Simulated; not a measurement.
# O6Ge6Li, r2SCAN: a self-consistent calculation at fixed positions

Program: an electronic-structure code (development build), plane waves with its own PAW datasets. The cell is a known structure type with other elements put in, at an estimated volume, with no exact symmetry. It was generated, and needn't be a real material.

## Input

Lengths are in Å, energies in eV and positions fractional. Keys for the starting density, mixing and convergence are left out.

```yaml
crystal:
  lattice:
    - [4.75306716, 0.00874176, -0.00225296]
    - [-2.36896348, 4.17652923, 0.02213936]
    - [-0.00344944, 0.03714949, 7.28972958]
  atoms:
    - { symbol: O, position: [0.480556, 0.980407, 0.277942] }
    - { symbol: O, position: [0.47156, 0.494891, 0.281322] }
    - { symbol: O, position: [0.982978, 0.455668, 0.237363] }
    - { symbol: O, position: [0.999924, 0.518081, 0.743841] }
    - { symbol: O, position: [0.503918, 0.458664, 0.750645] }
    - { symbol: O, position: [0.500973, 0.005495, 0.734592] }
    - { symbol: Ge, position: [0.985763, 0.006661, 0.360787] }
    - { symbol: Ge, position: [0.983463, 0.006447, 0.661377] }
    - { symbol: Ge, position: [0.344678, 0.650337, 0.479672] }
    - { symbol: Ge, position: [0.673651, 0.358157, 0.488664] }
    - { symbol: Li, position: [0.008042, 0.014098, 0.002048] }
    - { symbol: Ge, position: [0.319327, 0.644178, 0.005026] }
    - { symbol: Ge, position: [0.743954, 0.346474, 0.971034] }
kpoints:
  mp_grid: { grid: [4, 4, 3], shift: [0.0, 0.0, 0.5] }
magnetization:
  spin_polarized: false
scf:
  occupations: { method: fermi_dirac }
  lower_state_search: "off"
hamiltonian:
  pseudopotentials: { kind: paw }
  xc: r2scan
basis:
  ecutwfc: 500
```

## Result

- Free energy: -29413.9086 eV per cell, -2262.6084 eV per atom (its zero depends on the PAW datasets)
- Energy extrapolated to zero smearing: -29413.7901 eV per cell
- Valence electrons: 123
- k-points at the start of the run: 26
- Spin: not polarised

Electrons near each atom are the smooth valence density's integral over a sphere (radii in Å: O 0.95, Ge 1.40, Li 1.40). The spheres may overlap, only waves up to 11 Å⁻¹ are summed, and the values aren't ionic charges.

| Atom | Electrons |
|---|---|
| O 1 | 5.60 |
| O 2 | 5.71 |
| O 3 | 5.61 |
| O 4 | 5.62 |
| O 5 | 5.56 |
| O 6 | 5.53 |
| Ge 7 | 13.03 |
| Ge 8 | 12.98 |
| Ge 9 | 13.41 |
| Ge 10 | 13.07 |
| Li 11 | 2.86 |
| Ge 12 | 12.84 |
| Ge 13 | 13.13 |

Long-wave Fourier components of the smooth valence density, as its integral over the cell times exp(-iG·r), in electrons:

| h k l | d, Å | Re | Im |
|---|---|---|---|
| 0 0 1 | 7.289 | -14.9 | 0.58 |
| 0 1 0 | 4.181 | -12.3 | -2.99 |
| 1 0 0 | 4.139 | -2.34 | 2.92 |
| 1 -1 0 | 4.126 | -8.45 | 6.15 |
| 0 0 2 | 3.645 | 7.65 | 9.61 |
| 0 1 1 | 3.643 | -8.30 | 0.73 |
| 0 1 -1 | 3.611 | -12.8 | -1.62 |
| 1 0 1 | 3.605 | -5.91 | 0.98 |
| 1 -1 -1 | 3.599 | -20.6 | 1.30 |
| 1 0 -1 | 3.593 | 1.79 | -2.56 |
| 1 -1 1 | 3.582 | -10.0 | 1.37 |
| 0 1 2 | 2.761 | -15.3 | -1.08 |
| 1 0 2 | 2.741 | -11.8 | -3.24 |
| 1 -1 -2 | 2.739 | -14.4 | 3.75 |

This state isn't known to be the ground state.
